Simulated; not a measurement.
# NYTe3, PBEsol: a self-consistent calculation at fixed positions

Program: an electronic-structure code (development build), plane waves with its own PAW datasets. The cell is a stack of two films. It was generated, and needn't be a real material.

## Input

Lengths are in Å, energies in eV and positions fractional. Keys for the starting density, mixing and convergence are left out.

```yaml
crystal:
  lattice:
    - [3.90662, -0.020414, -0.156301]
    - [1.93563, 3.322137, -0.049879]
    - [-0.395096, 0.082521, 9.875399]
  atoms:
    - { symbol: "N", position: [0.783928, 0.896622, 0.167344] }
    - { symbol: "Y", position: [0.107297, 0.256573, 0.053638] }
    - { symbol: Te, position: [0.12584, 0.311296, 0.605854] }
    - { symbol: Te, position: [0.383889, 0.800919, 0.859547] }
    - { symbol: Te, position: [0.631091, 0.072849, 0.361494] }
kpoints:
  mp_grid: { grid: [5, 5, 2], shift: [0.0, 0.5, 0.0] }
magnetization:
  spin_polarized: false
scf:
  occupations: { method: fermi_dirac }
  lower_state_search: "off"
hamiltonian:
  pseudopotentials: { kind: paw }
  xc: pbesol
basis:
  ecutwfc: 420
```

## Result

- Free energy: -24878.3674 eV per cell, -4975.6735 eV per atom (its zero depends on the PAW datasets)
- Energy extrapolated to zero smearing: -24878.3147 eV per cell
- Valence electrons: 64
- k-points at the start of the run: 26
- Spin: not polarised

Electrons near each atom are the smooth valence density's integral over a sphere (radii in Å: N 1.02, Y 1.40, Te 1.40). The spheres may overlap, only waves up to 11 Å⁻¹ are summed, and the values aren't ionic charges.

| Atom | Electrons |
|---|---|
| N 1 | 4.72 |
| Y 2 | 9.06 |
| Te 3 | 13.90 |
| Te 4 | 14.30 |
| Te 5 | 14.03 |

Long-wave Fourier components of the smooth valence density, as its integral over the cell times exp(-iG·r), in electrons:

| h k l | d, Å | Re | Im |
|---|---|---|---|
| 0 0 1 | 9.851 | -0.07 | 1.93 |
| 0 0 2 | 4.925 | 2.47 | 4.01 |
| 1 0 0 | 3.378 | -2.01 | -6.69 |
| 1 1 0 | 3.350 | -13.7 | -4.75 |
| 0 1 0 | 3.332 | 11.2 | -7.75 |
| 0 0 3 | 3.284 | 3.24 | 4.06 |
| 1 0 -1 | 3.274 | -18.3 | -6.62 |
| 1 1 -1 | 3.232 | -10.9 | -13.6 |
| 0 1 1 | 3.172 | -4.34 | 2.75 |
| 0 1 -1 | 3.141 | 5.31 | 20.4 |
| 1 0 1 | 3.122 | 15.2 | -3.32 |
| 1 1 1 | 3.115 | 24.6 | -8.95 |
| 1 0 -2 | 2.892 | 12.4 | 16.3 |
| 1 1 -2 | 2.851 | -0.73 | -17.4 |

This state isn't known to be the ground state.
